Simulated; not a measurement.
# P10Gd2, PBE: a self-consistent calculation at fixed positions

Program: an electronic-structure code (development build), plane waves with its own PAW datasets. The cell is strained, with displaced atoms. It was generated, and needn't be a real material.

## Input

Lengths are in Å, energies in eV and positions fractional. Keys for the starting density, mixing and convergence are left out.

```yaml
crystal:
  lattice:
    - [4.866829, -0.014873, -0.056375]
    - [-0.028509, 9.324373, -0.143747]
    - [-1.215038, -0.076228, 5.177085]
  atoms:
    - { symbol: P, position: [0.264814, 0.2755, 0.866074] }
    - { symbol: P, position: [0.752494, 0.731488, 0.11672] }
    - { symbol: P, position: [0.373292, 0.592414, 0.038847] }
    - { symbol: P, position: [0.646126, 0.112447, 0.939232] }
    - { symbol: P, position: [0.611464, 0.41624, 0.961334] }
    - { symbol: P, position: [0.371716, 0.895711, 0.041086] }
    - { symbol: P, position: [0.271895, 0.545719, 0.437334] }
    - { symbol: P, position: [0.737105, 0.045062, 0.565242] }
    - { symbol: P, position: [0.700325, 0.455424, 0.586214] }
    - { symbol: P, position: [0.297696, 0.955402, 0.426869] }
    - { symbol: Gd, position: [0.015581, 0.237452, 0.341147] }
    - { symbol: Gd, position: [0.988749, 0.746171, 0.629572] }
kpoints:
  mp_grid: { grid: [4, 2, 4], shift: [0.5, 0.5, 0.0] }
magnetization:
  spin_polarized: false
scf:
  occupations: { method: fermi_dirac }
  lower_state_search: "off"
hamiltonian:
  pseudopotentials: { kind: paw }
  xc: pbe
basis:
  ecutwfc: 420
```

## Result

- Free energy: -26211.6312 eV per cell, -2184.3026 eV per atom (its zero depends on the PAW datasets)
- Energy extrapolated to zero smearing: -26210.8152 eV per cell
- Valence electrons: 86
- k-points at the start of the run: 16
- Spin: not polarised

Electrons near each atom are the smooth valence density's integral over a sphere (radii in Å: P 1.39, Gd 1.40). The spheres may overlap, only waves up to 11 Å⁻¹ are summed, and the values aren't ionic charges.

| Atom | Electrons |
|---|---|
| P 1 | 4.74 |
| P 2 | 4.63 |
| P 3 | 4.90 |
| P 4 | 4.60 |
| P 5 | 5.14 |
| P 6 | 4.54 |
| P 7 | 4.61 |
| P 8 | 4.68 |
| P 9 | 4.66 |
| P 10 | 4.65 |
| Gd 11 | 15.92 |
| Gd 12 | 15.95 |

Long-wave Fourier components of the smooth valence density, as its integral over the cell times exp(-iG·r), in electrons:

| h k l | d, Å | Re | Im |
|---|---|---|---|
| 0 1 0 | 9.321 | -0.97 | 0.13 |
| 0 0 1 | 5.161 | -12.1 | -0.65 |
| 1 0 0 | 4.725 | 16.0 | -0.34 |
| 0 2 0 | 4.660 | -18.8 | -2.89 |
| 0 1 -1 | 4.575 | 11.8 | -0.11 |
| 0 1 1 | 4.457 | -15.0 | -3.30 |
| 1 -1 0 | 4.237 | 1.54 | 0.15 |
| 1 1 0 | 4.192 | 1.74 | 0.72 |
| 1 0 -1 | 3.995 | -16.6 | 2.20 |
| 1 1 -1 | 3.689 | 20.7 | -1.72 |
| 1 -1 -1 | 3.655 | -18.8 | 2.46 |
| 0 2 -1 | 3.513 | 8.77 | 0.30 |
| 0 2 1 | 3.407 | 5.41 | 2.84 |
| 1 -2 0 | 3.340 | -27.7 | 3.31 |

This state isn't known to be the ground state.
